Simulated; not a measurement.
# Lu2Ge2O7, a composed functional: a self-consistent calculation at fixed positions

Program: an electronic-structure code (development build), plane waves with its own PAW datasets. The cell is a known structure type with other elements put in, at an estimated volume. It was generated, and needn't be a real material.

## Input

Lengths are in Å, energies in eV and positions fractional. Keys for the starting density, mixing and convergence are left out.

```yaml
crystal:
  lattice:
    - [3.370945, 4.404362, 0.0]
    - [3.370945, -4.404362, 0.0]
    - [0.975819, 0.0, -4.594814]
  atoms:
    - { symbol: Lu, position: [0.30718, 0.69282, 0.0] }
    - { symbol: Lu, position: [0.69282, 0.30718, 0.0] }
    - { symbol: Ge, position: [0.2196, 0.2196, 0.5879] }
    - { symbol: Ge, position: [0.7804, 0.7804, 0.4121] }
    - { symbol: O, position: [0.0, 0.0, 0.5] }
    - { symbol: O, position: [0.3832, 0.3832, 0.2844] }
    - { symbol: O, position: [0.6168, 0.6168, 0.7156] }
    - { symbol: O, position: [0.3877, 0.0857, 0.78] }
    - { symbol: O, position: [0.9143, 0.6123, 0.22] }
    - { symbol: O, position: [0.6123, 0.9143, 0.22] }
    - { symbol: O, position: [0.0857, 0.3877, 0.78] }
kpoints:
  mp_grid: { grid: [4, 4, 4], shift: [0.0, 0.0, 0.5] }
magnetization:
  spin_polarized: false
scf:
  occupations: { method: fermi_dirac }
  lower_state_search: "off"
hamiltonian:
  pseudopotentials: { kind: paw }
  xc: { exchange: b88, correlation: pbe }
basis:
  ecutwfc: 420
```

## Result

- Free energy: -42132.2496 eV per cell, -3830.2045 eV per atom (its zero depends on the PAW datasets)
- Energy extrapolated to zero smearing: -42132.2496 eV per cell
- Valence electrons: 120
- k-points at the start of the run: 20
- Spin: not polarised

Electrons near each atom are the smooth valence density's integral over a sphere (radii in Å: Lu 1.40, Ge 1.40, O 0.95). The spheres may overlap, only waves up to 11 Å⁻¹ are summed, and the values aren't ionic charges.

| Atom | Electrons |
|---|---|
| Lu 1 | 23.07 |
| Lu 2 | 23.07 |
| Ge 3 | 17.04 |
| Ge 4 | 17.04 |
| O 5 | 6.13 |
| O 6 | 5.97 |
| O 7 | 5.97 |
| O 8 | 5.94 |
| O 9 | 5.94 |
| O 10 | 5.94 |
| O 11 | 5.94 |

Long-wave Fourier components of the smooth valence density, as the integral over the cell of the density times exp(-iG·r), in electrons:

| h k l | d, Å | Re | Im |
|---|---|---|---|
| 0 1 0 | 5.279 | -12.3 | 0.00 |
| 1 0 0 | 5.279 | -12.3 | 0.00 |
| 0 0 1 | 4.595 | 18.3 | 0.00 |
| 1 -1 0 | 4.404 | 1.06 | 0.00 |
| 0 1 1 | 3.792 | -4.39 | 0.00 |
| 1 0 1 | 3.792 | -4.39 | 0.00 |
| 1 1 0 | 3.297 | 4.33 | 0.00 |
| 0 1 -1 | 3.212 | -33.6 | 0.00 |
| 1 0 -1 | 3.212 | -33.6 | 0.00 |
| 1 -1 1 | 3.180 | -51.3 | 0.00 |
| 1 -1 -1 | 3.180 | -51.3 | 0.00 |
| 1 1 1 | 2.989 | 56.7 | 0.00 |
| 1 -2 0 | 2.682 | 28.4 | 0.00 |
| 2 -1 0 | 2.682 | 28.4 | 0.00 |

This state isn't known to be the ground state.
